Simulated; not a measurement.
# SbCu2Lu3O6, PBE: a self-consistent calculation at fixed positions

Program: an electronic-structure code (development build), plane waves with its own PAW datasets. The cell is a known structure type with other elements put in, at an estimated volume. It was generated, and needn't be a real material.

## Input

Lengths are in Å, energies in eV and positions fractional. Keys for the starting density, mixing and convergence are left out.

```yaml
crystal:
  lattice:
    - [2.79684039, 4.83171103, 0.0]
    - [2.79684039, -4.83171103, 0.0]
    - [1.89303929, 0.0, -5.50234573]
  atoms:
    - { symbol: Sb, position: [0.0, 0.0, 0.0], spin: 0.0 }
    - { symbol: Cu, position: [0.6664, 0.3336, 0.0], spin: 1.0 }
    - { symbol: Cu, position: [0.3336, 0.6664, 0.0], spin: 1.0 }
    - { symbol: Lu, position: [0.5, 0.5, 0.5], spin: 0.0 }
    - { symbol: Lu, position: [0.8328, 0.1672, 0.5], spin: 0.0 }
    - { symbol: Lu, position: [0.1672, 0.8328, 0.5], spin: 0.0 }
    - { symbol: O, position: [0.6316, 0.943, 0.2094], spin: 0.0 }
    - { symbol: O, position: [0.057, 0.3684, 0.7906], spin: 0.0 }
    - { symbol: O, position: [0.3684, 0.057, 0.7906], spin: 0.0 }
    - { symbol: O, position: [0.943, 0.6316, 0.2094], spin: 0.0 }
    - { symbol: O, position: [0.7579, 0.7579, 0.8039], spin: 0.0 }
    - { symbol: O, position: [0.2421, 0.2421, 0.1961], spin: 0.0 }
kpoints:
  mp_grid: { grid: [4, 4, 3], shift: [0.5, 0.5, 0.0] }
magnetization:
  spin_polarized: true
scf:
  occupations: { method: fermi_dirac }
hamiltonian:
  pseudopotentials: { kind: paw }
  xc: pbe
basis:
  ecutwfc: 420
```

## Result

- Free energy: -67337.8441 eV per cell, -5611.4870 eV per atom (its zero depends on the PAW datasets)
- Energy extrapolated to zero smearing: -67337.7760 eV per cell
- Valence electrons: 164
- k-points at the start of the run: 16
- Spin: collinear, with every site's spin moment under 0.01 μB

Electrons near each atom are the smooth valence density's integral over a sphere (radii in Å: Sb 1.40, Cu 1.40, Lu 1.40, O 0.95). The spheres may overlap, only waves up to 11 Å⁻¹ are summed, and the values aren't ionic charges.

| Atom | Electrons |
|---|---|
| Sb 1 | 13.77 |
| Cu 2 | 18.47 |
| Cu 3 | 18.47 |
| Lu 4 | 23.00 |
| Lu 5 | 23.03 |
| Lu 6 | 23.03 |
| O 7 | 5.69 |
| O 8 | 5.69 |
| O 9 | 5.69 |
| O 10 | 5.69 |
| O 11 | 5.69 |
| O 12 | 5.69 |

Long-wave Fourier components of the smooth valence density, as its integral over the cell times exp(-iG·r), in electrons:

| h k l | d, Å | Re | Im |
|---|---|---|---|
| 0 0 1 | 5.502 | -9.33 | 0.00 |
| 1 -1 0 | 4.832 | -2.79 | 0.00 |
| 0 1 0 | 4.640 | -2.21 | 0.00 |
| 1 0 0 | 4.640 | -2.21 | 0.00 |
| 0 1 1 | 4.184 | -3.43 | 0.00 |
| 1 0 1 | 4.184 | -3.43 | 0.00 |
| 1 -1 1 | 3.631 | -3.96 | 0.00 |
| 1 -1 -1 | 3.631 | -3.96 | 0.00 |
| 0 1 -1 | 3.134 | -6.02 | 0.00 |
| 1 0 -1 | 3.134 | -6.02 | 0.00 |
| 1 1 1 | 2.760 | -12.6 | 0.00 |
| 0 0 2 | 2.751 | 64.3 | 0.00 |
| 1 -2 0 | 2.751 | -15.9 | 0.00 |
| 2 -1 0 | 2.751 | -15.9 | 0.00 |

This state isn't known to be the ground state.
